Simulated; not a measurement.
# CK, B3LYP: a self-consistent calculation at fixed positions

Program: an electronic-structure code (development build), plane waves with its own PAW datasets. The cell is a crystal's, with a point defect. It was generated, and needn't be a real material.

## Input

Lengths are in Å, energies in eV and positions fractional. Keys for the starting density, mixing and convergence are left out.

```yaml
crystal:
  lattice:
    - [2.787584, 2.543415, 0.132034]
    - [2.815717, -2.573284, 0.061073]
    - [-0.42256, -0.049279, -3.653857]
  atoms:
    - { symbol: C, position: [0.508392, 0.402196, 0.617134] }
    - { symbol: K, position: [0.962816, 0.968555, 0.961651] }
kpoints:
  mp_grid: { grid: [3, 3, 3], shift: [0, 0, 0] }
magnetization:
  spin_polarized: false
scf:
  occupations: { method: fermi_dirac }
hamiltonian:
  pseudopotentials: { kind: paw }
  xc: b3lyp
basis:
  ecutwfc: 420
```

## Result

The hybrid ran on the mesh above. Its free energy and density were then corrected to a 5×5×5 mesh, by adding the change that a BLYP run showed between the two meshes.

- Free energy: -1790.0789 eV per cell, -895.0394 eV per atom (its zero depends on the PAW datasets)
- Valence electrons: 13
- k-points at the start of the run: 14
- Spin: not polarised

Electrons near each atom are the smooth valence density's integral over a sphere (radii in Å: C 1.06, K 1.40). The spheres may overlap, only waves up to 11 Å⁻¹ are summed, and the values aren't ionic charges.

| Atom | Electrons |
|---|---|
| C 1 | 3.05 |
| K 2 | 7.87 |

Long-wave Fourier components of the smooth valence density, as its integral over the cell times exp(-iG·r), in electrons:

| h k l | d, Å | Re | Im |
|---|---|---|---|
| 0 1 0 | 3.787 | 3.62 | -0.46 |
| 1 0 0 | 3.732 | 2.97 | 1.54 |
| 0 0 1 | 3.636 | 3.70 | 3.23 |
| 1 0 -1 | 2.778 | 6.15 | 1.14 |
| 1 1 0 | 2.772 | 5.82 | 2.92 |
| 0 1 -1 | 2.736 | 5.05 | 1.84 |
| 1 -1 0 | 2.558 | 5.72 | -1.02 |
| 0 1 1 | 2.523 | 5.31 | 1.60 |
| 1 0 1 | 2.460 | 4.84 | 0.62 |
| 1 1 -1 | 2.382 | 3.50 | -0.64 |
| 1 -1 -1 | 2.120 | 2.17 | -0.73 |
| 1 -1 1 | 2.064 | 2.85 | 2.19 |
| 1 1 1 | 2.061 | 1.50 | 2.15 |
| 0 2 0 | 1.893 | 2.72 | 1.85 |

This state isn't known to be the ground state.
